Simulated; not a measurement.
# Si2Mo2PrC, LDA with spin-orbit coupling: a self-consistent calculation at fixed positions

Program: an electronic-structure code (development build), plane waves with its own PAW datasets. The cell is strained, with displaced atoms. It was generated, and needn't be a real material.

## Input

Lengths are in Å, energies in eV and positions fractional. Keys for the starting density, mixing and convergence are left out.

```yaml
crystal:
  lattice:
    - [4.335093, -0.077529, 0.054333]
    - [-0.077529, 4.142388, 0.059251]
    - [0.069746, 0.076059, 5.438852]
  atoms:
    - { symbol: Si, position: [0.486687, 0.565014, 0.273622] }
    - { symbol: Si, position: [0.489254, 0.494218, 0.723456] }
    - { symbol: Mo, position: [0.992313, 0.534372, 0.017083], spin: 2, spin_axis: [0.99976, -0.01788, 0.01253] }
    - { symbol: Mo, position: [0.516047, 0.008873, 0.996978], spin: 2, spin_axis: [0.99976, -0.01788, 0.01253] }
    - { symbol: Pr, position: [0.009293, 0.04425, 0.477252], spin: 2, spin_axis: [0.99976, -0.01788, 0.01253] }
    - { symbol: C, position: [0.004631, 0.997612, 0.022454] }
kpoints:
  mp_grid: { grid: [4, 4, 4], shift: [0.0, 0.5, 0.0] }
magnetization:
  noncollinear: true
  spin_orbit: true
scf:
  occupations: { method: fermi_dirac, width: 0.0275 }
hamiltonian:
  pseudopotentials: { kind: paw_fr }
  xc: lda
basis:
  ecutwfc: 420
```

## Result

- Free energy: -17908.7802 eV per cell, -2984.7967 eV per atom (its zero depends on the PAW datasets)
- Energy extrapolated to zero smearing: -17908.7661 eV per cell
- Valence electrons: 53
- k-points at the start of the run: 64
- Spin: spinor wavefunctions
- Total spin moment of the cell: about (0.0, 0.1, -1.7) μB

Electrons near each atom are the smooth valence density's integral over a sphere (radii in Å: Si 1.40, Mo 1.40, Pr 1.40, C 1.06). The spheres may overlap, only waves up to 11 Å⁻¹ are summed, and the values aren't ionic charges. The spin moments are the program's own, under a smooth weight round each atom that overlaps its neighbours', so an atom can show some of a neighbour's spin and they needn't add up to the total.

| Atom | Electrons | Spin moment (x, y, z), μB |
|---|---|---|
| Si 1 | 3.73 | 0.00, 0.00, 0.01 |
| Si 2 | 3.55 | 0.00, 0.00, 0.01 |
| Mo 3 | 13.09 | 0.00, 0.00, 0.06 |
| Mo 4 | 13.01 | 0.00, 0.00, 0.02 |
| Pr 5 | 10.48 | 0.03, 0.14, -1.60 |
| C 6 | 4.00 | 0.00, 0.00, 0.00 |

Long-wave Fourier components of the smooth valence density, as its integral over the cell times exp(-iG·r), in electrons:

| h k l | d, Å | Re | Im |
|---|---|---|---|
| 0 0 1 | 5.436 | 15.8 | -2.93 |
| 1 0 0 | 4.332 | 7.11 | 0.63 |
| 0 1 0 | 4.139 | 7.03 | 0.21 |
| 1 0 1 | 3.432 | -3.60 | -0.79 |
| 1 0 -1 | 3.345 | -3.34 | 4.04 |
| 0 1 1 | 3.340 | -2.33 | 2.82 |
| 0 1 -1 | 3.248 | -3.36 | 3.33 |
| 1 -1 0 | 3.050 | -5.33 | 0.02 |
| 1 1 0 | 2.939 | -5.53 | 0.42 |
| 0 0 2 | 2.718 | 18.7 | -0.47 |
| 1 -1 -1 | 2.663 | -16.1 | -2.31 |
| 1 -1 1 | 2.656 | -15.4 | -2.86 |
| 1 1 1 | 2.627 | -15.8 | 3.32 |
| 1 1 -1 | 2.545 | -14.3 | 3.68 |

This state isn't known to be the ground state. An open f shell has many self-consistent states, and a run often ends in a higher one.
